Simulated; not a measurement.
# HfHg, PBE: a self-consistent calculation at fixed positions

Program: an electronic-structure code (development build), plane waves with its own PAW datasets. The cell is a known structure type with other elements put in, at an estimated volume. It was generated, and needn't be a real material.

## Input

Lengths are in Å, energies in eV and positions fractional. Keys for the starting density, mixing and convergence are left out.

```yaml
crystal:
  lattice:
    - [3.4767, 0.0, 0.0]
    - [0.0, 3.4767, 0.0]
    - [0.0, 0.0, 3.4767]
  atoms:
    - { symbol: Hf, position: [0.5, 0.5, 0.5] }
    - { symbol: Hg, position: [0.0, 0.0, 0.0] }
kpoints:
  mp_grid: { grid: [5, 5, 5], shift: [0.5, 0.5, 0.5] }
magnetization:
  spin_polarized: false
scf:
  occupations: { method: gaussian, width: 0.0123 }
  lower_state_search: "off"
hamiltonian:
  pseudopotentials: { kind: paw }
  xc: pbe
basis:
  ecutwfc: 420
```

## Result

- Free energy: -29534.8556 eV per cell, -14767.4278 eV per atom (its zero depends on the PAW datasets)
- Energy extrapolated to zero smearing: -29534.8554 eV per cell
- Valence electrons: 46
- k-points at the start of the run: 10
- Spin: not polarised

Electrons near each atom are the smooth valence density's integral over a sphere (radii in Å: Hf 1.40, Hg 1.40). The spheres may overlap, only waves up to 11 Å⁻¹ are summed, and the values aren't ionic charges.

| Atom | Electrons |
|---|---|
| Hf 1 | 23.84 |
| Hg 2 | 18.80 |

Long-wave Fourier components of the smooth valence density, as its integral over the cell times exp(-iG·r), in electrons:

| h k l | d, Å | Re | Im |
|---|---|---|---|
| 0 0 1 | 3.477 | -4.97 | 0.00 |
| 0 1 0 | 3.477 | -4.97 | 0.00 |
| 1 0 0 | 3.477 | -4.97 | 0.00 |
| 0 1 1 | 2.458 | 25.1 | 0.00 |
| 0 1 -1 | 2.458 | 25.1 | 0.00 |
| 1 0 1 | 2.458 | 25.1 | 0.00 |
| 1 0 -1 | 2.458 | 25.1 | 0.00 |
| 1 1 0 | 2.458 | 25.1 | 0.00 |
| 1 -1 0 | 2.458 | 25.1 | 0.00 |
| 1 1 1 | 2.007 | -4.48 | 0.00 |
| 1 1 -1 | 2.007 | -4.48 | 0.00 |
| 1 -1 1 | 2.007 | -4.48 | 0.00 |
| 1 -1 -1 | 2.007 | -4.48 | 0.00 |
| 0 0 2 | 1.738 | 16.2 | 0.00 |

This state isn't known to be the ground state.
